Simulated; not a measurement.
# NaP, r2SCAN: a self-consistent calculation at fixed positions

Program: an electronic-structure code (development build), plane waves with its own PAW datasets. The cell is a known structure type with other elements put in, then strained and with its atoms displaced. It was generated, and needn't be a real material.

## Input

Lengths are in Å, energies in eV and positions fractional. Keys for the starting density, mixing and convergence are left out.

```yaml
crystal:
  lattice:
    - [0.048169, 2.416874, 2.394988]
    - [2.581079, -0.045653, 2.48881]
    - [2.556621, 2.486238, -0.021195]
  atoms:
    - { symbol: Na, position: [0.052812, 0.97364, 0.982169] }
    - { symbol: P, position: [0.485888, 0.520988, 0.467655] }
kpoints:
  mp_grid: { grid: [6, 6, 6], shift: [0.0, 0.5, 0.5] }
magnetization:
  spin_polarized: false
scf:
  occupations: { method: fermi_dirac }
  lower_state_search: "off"
hamiltonian:
  pseudopotentials: { kind: paw }
  xc: r2scan
basis:
  ecutwfc: 500
```

## Result

- Free energy: -2245.4319 eV per cell, -1122.7160 eV per atom (its zero depends on the PAW datasets)
- Energy extrapolated to zero smearing: -2245.4051 eV per cell
- Valence electrons: 14
- k-points at the start of the run: 108
- Spin: not polarised

Electrons near each atom are the smooth valence density's integral over a sphere (radii in Å: Na 1.40, P 1.39). The spheres may overlap, only waves up to 11 Å⁻¹ are summed, and the values aren't ionic charges.

| Atom | Electrons |
|---|---|
| Na 1 | 8.98 |
| P 2 | 4.29 |

Long-wave Fourier components of the smooth valence density, as the integral over the cell of the density times exp(-iG·r), in electrons:

| h k l | d, Å | Re | Im |
|---|---|---|---|
| 0 1 0 | 2.939 | 4.88 | 1.31 |
| 0 0 1 | 2.901 | 4.95 | 0.41 |
| 1 1 1 | 2.865 | 4.97 | -0.60 |
| 1 0 0 | 2.792 | 4.63 | -2.24 |
| 0 1 1 | 2.544 | 7.01 | 1.76 |
| 1 0 1 | 2.472 | 6.85 | -1.01 |
| 1 1 0 | 2.450 | 6.89 | -1.03 |
| 1 2 1 | 1.791 | 4.87 | 0.54 |
| 0 1 -1 | 1.782 | 4.85 | 0.25 |
| 1 1 2 | 1.782 | 4.87 | 0.30 |
| 1 -1 0 | 1.764 | 4.25 | -2.27 |
| 1 0 -1 | 1.739 | 4.30 | -2.03 |
| 2 1 1 | 1.701 | 4.30 | -1.73 |
| 0 2 1 | 1.540 | 3.90 | 1.78 |

This state isn't known to be the ground state.
